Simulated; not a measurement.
# DyNi2Si2, PBE: a self-consistent calculation at fixed positions

Program: an electronic-structure code (development build), plane waves with its own PAW datasets. The cell is a known structure type with other elements put in, then strained and with its atoms displaced. It was generated, and needn't be a real material.

## Input

Lengths are in Å, energies in eV and positions fractional. Keys for the starting density, mixing and convergence are left out.

```yaml
crystal:
  lattice:
    - [0.005564, 3.997833, -0.013414]
    - [4.020031, 0.005564, -0.040946]
    - [2.059384, 2.01696, -4.530863]
  atoms:
    - { symbol: Dy, position: [0.046012, 0.974262, 0.980959], spin: 5, spin_axis: [0.30101, 0.68603, -0.66238] }
    - { symbol: Ni, position: [0.775877, 0.248182, 0.500701], spin: 2, spin_axis: [-0.41015, 0.1333, 0.90222] }
    - { symbol: Ni, position: [0.280389, 0.695913, 0.527193], spin: 2, spin_axis: [0.30101, 0.68603, -0.66238] }
    - { symbol: Si, position: [0.335808, 0.401673, 0.260301] }
    - { symbol: Si, position: [0.665703, 0.654515, 0.764544] }
kpoints:
  mp_grid: { grid: [5, 5, 4], shift: [0.0, 0.0, 0.0] }
magnetization:
  noncollinear: true
  spin_orbit: false
scf:
  occupations: { method: fermi_dirac, width: 0.0657 }
hamiltonian:
  pseudopotentials: { kind: paw }
  xc: pbe
basis:
  ecutwfc: 420
```

## Result

- Free energy: -23559.2796 eV per cell, -4711.8559 eV per atom (its zero depends on the PAW datasets)
- Energy extrapolated to zero smearing: -23559.2283 eV per cell
- Valence electrons: 64
- k-points at the start of the run: 51
- Spin: spinor wavefunctions
- Total spin moment of the cell: about (1.5, 3.4, -3.2) μB

Electrons near each atom are the smooth valence density's integral over a sphere (radii in Å: Dy 1.40, Ni 1.38, Si 1.40). The spheres may overlap, only waves up to 11 Å⁻¹ are summed, and the values aren't ionic charges. The spin moments are the program's own, under a smooth weight round each atom that overlaps its neighbours', so an atom can show some of a neighbour's spin and they needn't add up to the total.

| Atom | Electrons | Spin moment (x, y, z), μB |
|---|---|---|
| Dy 1 | 17.92 | 1.38, 3.18, -3.04 |
| Ni 2 | 18.15 | 0.01, 0.03, -0.03 |
| Ni 3 | 18.08 | 0.01, 0.04, -0.03 |
| Si 4 | 4.14 | 0.00, 0.00, 0.00 |
| Si 5 | 3.98 | 0.00, 0.00, 0.00 |

Long-wave Fourier components of the smooth valence density, as its integral over the cell times exp(-iG·r), in electrons:

| h k l | d, Å | Re | Im |
|---|---|---|---|
| 0 0 1 | 4.503 | -15.5 | 4.65 |
| 0 1 1 | 3.699 | 13.7 | 4.90 |
| 1 0 1 | 3.663 | 13.8 | -2.93 |
| 1 0 0 | 3.645 | 11.5 | -4.00 |
| 0 1 0 | 3.643 | 6.89 | 1.91 |
| 1 1 1 | 2.838 | -12.6 | 1.77 |
| 1 -1 0 | 2.831 | -11.9 | 4.18 |
| 0 1 2 | 2.429 | 10.3 | 3.87 |
| 1 1 2 | 2.422 | 34.5 | -3.15 |
| 1 0 2 | 2.408 | 6.78 | 0.92 |
| 1 -1 -1 | 2.407 | 31.7 | -12.0 |
| 1 0 -1 | 2.393 | 8.57 | -3.90 |
| 1 -1 1 | 2.386 | 30.9 | -13.2 |
| 0 1 -1 | 2.382 | 16.5 | 1.88 |

This state isn't known to be the ground state. An open f shell has many self-consistent states, and a run often ends in a higher one.
